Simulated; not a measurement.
# ScCa3, r2SCAN: a self-consistent calculation at fixed positions

Program: an electronic-structure code (development build), plane waves with its own PAW datasets. The cell is a known structure type with other elements put in, at an estimated volume. It was generated, and needn't be a real material.

## Input

Lengths are in Å, energies in eV and positions fractional. Keys for the starting density, mixing and convergence are left out.

```yaml
crystal:
  lattice:
    - [0.0, 4.569441, 0.0]
    - [4.569441, 0.0, 0.0]
    - [2.284721, 2.284721, -5.079655]
  atoms:
    - { symbol: Sc, position: [0.5, 0.5, 0.0] }
    - { symbol: Ca, position: [0.0, 0.0, 0.0] }
    - { symbol: Ca, position: [0.75, 0.25, 0.5] }
    - { symbol: Ca, position: [0.25, 0.75, 0.5] }
kpoints:
  mp_grid: { grid: [4, 4, 4], shift: [0.0, 0.0, 0.0] }
magnetization:
  spin_polarized: false
scf:
  occupations: { method: gaussian, width: 0.1873 }
  lower_state_search: "off"
hamiltonian:
  pseudopotentials: { kind: paw }
  xc: r2scan
basis:
  ecutwfc: 500
```

## Result

- Free energy: -7603.3406 eV per cell, -1900.8351 eV per atom (its zero depends on the PAW datasets)
- Energy extrapolated to zero smearing: -7603.2843 eV per cell
- Valence electrons: 41
- k-points at the start of the run: 13
- Spin: not polarised

Electrons near each atom are the smooth valence density's integral over a sphere (radii in Å: Sc 1.40, Ca 1.40). The spheres may overlap, only waves up to 11 Å⁻¹ are summed, and the values aren't ionic charges.

| Atom | Electrons |
|---|---|
| Sc 1 | 9.47 |
| Ca 2 | 8.59 |
| Ca 3 | 8.59 |
| Ca 4 | 8.59 |

Long-wave Fourier components of the smooth valence density, as its integral over the cell times exp(-iG·r), in electrons:

| h k l | d, Å | Re | Im |
|---|---|---|---|
| 0 0 1 | 5.080 | 0.94 | 0.00 |
| 0 1 0 | 4.167 | -0.89 | 0.00 |
| 1 0 0 | 4.167 | -0.89 | 0.00 |
| 0 1 1 | 4.167 | -0.89 | 0.00 |
| 1 0 1 | 4.167 | -0.89 | 0.00 |
| 1 1 1 | 3.231 | 0.69 | 0.00 |
| 1 -1 0 | 3.231 | 0.69 | 0.00 |
| 1 1 0 | 2.726 | 21.0 | 0.00 |
| 1 1 2 | 2.726 | 21.0 | 0.00 |
| 1 -1 1 | 2.726 | 21.0 | 0.00 |
| 1 -1 -1 | 2.726 | 21.0 | 0.00 |
| 0 1 2 | 2.721 | -0.53 | 0.00 |
| 0 1 -1 | 2.721 | -0.53 | 0.00 |
| 1 0 2 | 2.721 | -0.53 | 0.00 |

This state isn't known to be the ground state.
